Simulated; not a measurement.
# Au4Pb2S4, HSE06: a self-consistent calculation at fixed positions

Program: an electronic-structure code (development build), plane waves with its own PAW datasets. The cell is a known structure type with other elements put in, at an estimated volume. It was generated, and needn't be a real material.

## Input

Lengths are in Å, energies in eV and positions fractional. Keys for the starting density, mixing and convergence are left out.

```yaml
crystal:
  lattice:
    - [3.329354, 0.0, 0.0]
    - [1.664677, -5.849052, 0.0]
    - [0.0, 0.0, -11.540607]
  atoms:
    - { symbol: Au, position: [0.22403, 0.55194, 0.75] }
    - { symbol: Au, position: [0.77597, 0.44806, 0.25] }
    - { symbol: Au, position: [0.0, 0.0, 0.0] }
    - { symbol: Au, position: [0.0, 0.0, 0.5] }
    - { symbol: Pb, position: [0.47665, 0.0467, 0.75] }
    - { symbol: Pb, position: [0.52335, 0.9533, 0.25] }
    - { symbol: S, position: [0.20138, 0.59724, 0.95605] }
    - { symbol: S, position: [0.79862, 0.40276, 0.45605] }
    - { symbol: S, position: [0.79862, 0.40276, 0.04395] }
    - { symbol: S, position: [0.20138, 0.59724, 0.54395] }
kpoints:
  mp_grid: { grid: [3, 2, 1], shift: [0, 0, 0] }
magnetization:
  spin_polarized: false
scf:
  occupations: { method: methfessel_paxton, width: 0.015 }
hamiltonian:
  pseudopotentials: { kind: paw }
  xc: hse06
basis:
  ecutwfc: 420
```

## Result

The hybrid ran on the mesh above. Its free energy and density were then corrected to a 6×3×2 mesh, by adding the change that a PBE run showed between the two meshes.

- Free energy: -80035.3449 eV per cell, -8003.5345 eV per atom (its zero depends on the PAW datasets)
- Valence electrons: 128
- k-points at the start of the run: 4
- Spin: not polarised

Electrons near each atom are the smooth valence density's integral over a sphere (radii in Å: Au 1.40, Pb 1.40, S 1.32). The spheres may overlap, only waves up to 11 Å⁻¹ are summed, and the values aren't ionic charges.

| Atom | Electrons |
|---|---|
| Au 1 | 17.86 |
| Au 2 | 17.86 |
| Au 3 | 17.83 |
| Au 4 | 17.83 |
| Pb 5 | 11.91 |
| Pb 6 | 11.91 |
| S 7 | 5.46 |
| S 8 | 5.46 |
| S 9 | 5.46 |
| S 10 | 5.46 |

Long-wave Fourier components of the smooth valence density, as its integral over the cell times exp(-iG·r), in electrons:

| h k l | d, Å | Re | Im |
|---|---|---|---|
| 0 1 0 | 5.849 | 8.40 | 0.00 |
| 0 0 2 | 5.770 | -6.96 | 0.00 |
| 0 1 1 | 5.217 | -6.69 | 0.00 |
| 0 1 -1 | 5.217 | 6.69 | 0.00 |
| 0 1 2 | 4.108 | 27.5 | 0.00 |
| 0 1 -2 | 4.108 | 27.5 | 0.00 |
| 0 1 3 | 3.214 | -1.44 | 0.00 |
| 0 1 -3 | 3.214 | 1.44 | 0.00 |
| 1 0 0 | 3.202 | 16.5 | 0.00 |
| 1 1 0 | 3.202 | 16.5 | 0.00 |
| 1 0 1 | 3.086 | 28.6 | 0.00 |
| 1 0 -1 | 3.086 | -28.6 | 0.00 |
| 1 1 1 | 3.086 | -28.6 | 0.00 |
| 1 1 -1 | 3.086 | 28.6 | 0.00 |

This state isn't known to be the ground state.
